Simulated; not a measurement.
# Nd6Si2, PBE: a self-consistent calculation at fixed positions

Program: an electronic-structure code (development build), plane waves with its own PAW datasets. The cell is a known structure type with other elements put in, at an estimated volume. It was generated, and needn't be a real material.

## Input

Lengths are in Å, energies in eV and positions fractional. Keys for the starting density, mixing and convergence are left out.

```yaml
crystal:
  lattice:
    - [4.66486418, 4.66486418, 0.0]
    - [0.0, 4.66486418, 4.66486418]
    - [4.66486418, 0.0, 4.66486418]
  atoms:
    - { symbol: Nd, position: [0.0, 0.5, 0.0] }
    - { symbol: Nd, position: [0.5, 0.0, 0.5] }
    - { symbol: Nd, position: [0.0, 0.0, 0.5] }
    - { symbol: Nd, position: [0.5, 0.5, 0.0] }
    - { symbol: Nd, position: [0.0, 0.5, 0.5] }
    - { symbol: Nd, position: [0.5, 0.0, 0.0] }
    - { symbol: Si, position: [0.0, 0.0, 0.0] }
    - { symbol: Si, position: [0.5, 0.5, 0.5] }
kpoints:
  mp_grid: { grid: [4, 4, 4], shift: [0.0, 0.0, 0.0] }
magnetization:
  spin_polarized: true
scf:
  occupations: { method: methfessel_paxton, width: 0.0473 }
hamiltonian:
  pseudopotentials: { kind: paw }
  xc: pbe
basis:
  ecutwfc: 420
```

## Result

- Free energy: -45260.1401 eV per cell, -5657.5175 eV per atom (its zero depends on the PAW datasets)
- Energy extrapolated to zero smearing: -45260.1409 eV per cell
- Valence electrons: 92
- k-points at the start of the run: 36 (the crystal's symmetry wasn't imposed)
- Spin: collinear
- Total spin moment of the cell: about 23.2 μB

Electrons near each atom are the smooth valence density's integral over a sphere (radii in Å: Nd 1.40, Si 1.40). The spheres may overlap, only waves up to 11 Å⁻¹ are summed, and the values aren't ionic charges. The spin moments are the program's own, from other spheres that don't overlap.

| Atom | Electrons | Spin moment, μB |
|---|---|---|
| Nd 1 | 11.74 | 3.61 |
| Nd 2 | 11.74 | 3.61 |
| Nd 3 | 11.74 | 3.61 |
| Nd 4 | 11.74 | 3.61 |
| Nd 5 | 11.74 | 3.61 |
| Nd 6 | 11.74 | 3.61 |
| Si 7 | 3.15 | -0.14 |
| Si 8 | 3.15 | -0.14 |

Long-wave Fourier components of the smooth valence density, as its integral over the cell times exp(-iG·r), in electrons:

| h k l | d, Å | Re | Im |
|---|---|---|---|
| 0 1 1 | 4.665 | -14.9 | 0.00 |
| 1 0 1 | 4.665 | -14.9 | 0.00 |
| 1 1 0 | 4.665 | -14.9 | 0.00 |
| 0 1 -1 | 3.299 | -11.7 | 0.00 |
| 1 0 -1 | 3.299 | -11.7 | 0.00 |
| 1 1 2 | 3.299 | -11.7 | 0.00 |
| 1 -1 0 | 3.299 | -11.7 | 0.00 |
| 1 2 1 | 3.299 | -11.7 | 0.00 |
| 2 1 1 | 3.299 | -11.7 | 0.00 |
| 0 0 2 | 2.693 | 35.3 | 0.00 |
| 0 2 0 | 2.693 | 35.3 | 0.00 |
| 2 0 0 | 2.693 | 35.3 | 0.00 |
| 2 2 2 | 2.693 | 35.3 | 0.00 |
| 0 2 2 | 2.332 | 27.4 | 0.00 |

This state isn't known to be the ground state. An open f shell has many self-consistent states, and a run often ends in a higher one.
